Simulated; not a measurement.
# Fe4C4O12, PBE +U: a self-consistent calculation at fixed positions

Program: an electronic-structure code (development build), plane waves with its own PAW datasets. The cell matches entry 9000098 of the Crystallography Open Database, at 0.970 times its volume per atom.

## Input

Lengths are in Å, energies in eV and positions fractional. Keys for the starting density, mixing and convergence are left out.

```yaml
crystal:
  lattice:
    - [2.32072779, 1.33987172, 5.07269606]
    - [-2.32072779, 1.33987172, 5.07269606]
    - [0.0, -5.35948688, 10.14539212]
  atoms:
    - { symbol: Fe, position: [0.0, 0.0, 0.0], spin: 4.0 }
    - { symbol: Fe, position: [0.0, 0.0, 0.5], spin: 4.0 }
    - { symbol: Fe, position: [0.5, 0.5, 0.25], spin: -4.0 }
    - { symbol: Fe, position: [0.5, 0.5, 0.75], spin: -4.0 }
    - { symbol: C, position: [0.25, 0.25, 0.125], spin: 0.0 }
    - { symbol: C, position: [0.25, 0.25, 0.625], spin: 0.0 }
    - { symbol: C, position: [0.75, 0.75, 0.375], spin: 0.0 }
    - { symbol: C, position: [0.75, 0.75, 0.875], spin: 0.0 }
    - { symbol: O, position: [0.5243, 0.9757, 0.125], spin: 0.0 }
    - { symbol: O, position: [0.5243, 0.9757, 0.625], spin: 0.0 }
    - { symbol: O, position: [0.25, 0.5243, 0.48785], spin: 0.0 }
    - { symbol: O, position: [0.25, 0.5243, 0.98785], spin: 0.0 }
    - { symbol: O, position: [0.9757, 0.25, 0.26215], spin: 0.0 }
    - { symbol: O, position: [0.9757, 0.25, 0.76215], spin: 0.0 }
    - { symbol: O, position: [0.4757, 0.0243, 0.375], spin: 0.0 }
    - { symbol: O, position: [0.4757, 0.0243, 0.875], spin: 0.0 }
    - { symbol: O, position: [0.75, 0.4757, 0.01215], spin: 0.0 }
    - { symbol: O, position: [0.75, 0.4757, 0.51215], spin: 0.0 }
    - { symbol: O, position: [0.0243, 0.75, 0.23785], spin: 0.0 }
    - { symbol: O, position: [0.0243, 0.75, 0.73785], spin: 0.0 }
kpoints:
  mp_grid: { grid: [5, 5, 3], shift: [0.5, 0.5, 0.0] }
magnetization:
  spin_polarized: true
scf:
  occupations: { method: cold, width: 0.1984 }
hamiltonian:
  pseudopotentials: { kind: paw }
  xc: pbe
  hubbard:
    projectors: all-electron-ortho-atomic
    sites: [{ species: Fe, l: d, u_eff: 2.83 }]
basis:
  ecutwfc: 420
```

## Result

- Free energy: -25726.4525 eV per cell, -1286.3226 eV per atom (its zero depends on the PAW datasets)
- Energy extrapolated to zero smearing: -25726.4525 eV per cell
- Valence electrons: 152
- k-points at the start of the run: 38
- Spin: collinear
- Total spin moment of the cell: about 0.0 μB

Electrons near each atom are the smooth valence density's integral over a sphere (radii in Å: Fe 1.40, C 1.06, O 0.95). The spheres may overlap, only waves up to 11 Å⁻¹ are summed, and the values aren't ionic charges. The spin moments are the program's own, from other spheres that don't overlap.

| Atom | Electrons | Spin moment, μB |
|---|---|---|
| Fe 1 | 15.36 | 3.43 |
| Fe 2 | 15.36 | 3.43 |
| Fe 3 | 15.36 | -3.43 |
| Fe 4 | 15.36 | -3.43 |
| C 5 | 6.12 | 0.00 |
| C 6 | 6.12 | 0.00 |
| C 7 | 6.12 | 0.00 |
| C 8 | 6.12 | 0.00 |
| O 9 | 6.02 | 0.00 |
| O 10 | 6.02 | 0.00 |
| O 11 | 6.02 | 0.00 |
| O 12 | 6.02 | 0.00 |
| O 13 | 6.02 | 0.00 |
| O 14 | 6.02 | 0.00 |
| O 15 | 6.02 | 0.00 |
| O 16 | 6.02 | 0.00 |
| O 17 | 6.02 | 0.00 |
| O 18 | 6.02 | 0.00 |
| O 19 | 6.02 | 0.00 |
| O 20 | 6.02 | 0.00 |

Long-wave Fourier components of the smooth valence density, as its integral over the cell times exp(-iG·r), in electrons:

| h k l | d, Å | Re | Im |
|---|---|---|---|
| 1 0 0 | 3.886 | 0.06 | 0.00 |
| 0 1 0 | 3.886 | -0.06 | 0.00 |
| 1 0 2 | 3.554 | 26.1 | 0.00 |
| 0 1 2 | 3.554 | 26.1 | 0.00 |
| 1 1 0 | 3.554 | 25.9 | 0.00 |
| 2 1 2 | 2.763 | 62.2 | 0.00 |
| 1 2 2 | 2.763 | 62.2 | 0.00 |
| 1 1 4 | 2.763 | 62.2 | 0.00 |
| 2 2 4 | 2.536 | -13.0 | 0.00 |
| 2 1 4 | 2.426 | 0.35 | 0.00 |
| 1 2 4 | 2.426 | -0.35 | 0.00 |
| 1 -1 0 | 2.321 | 25.7 | 0.00 |
| 1 0 -2 | 2.321 | 25.5 | 0.00 |
| 0 1 -2 | 2.321 | 25.5 | 0.00 |

This state isn't known to be the ground state.
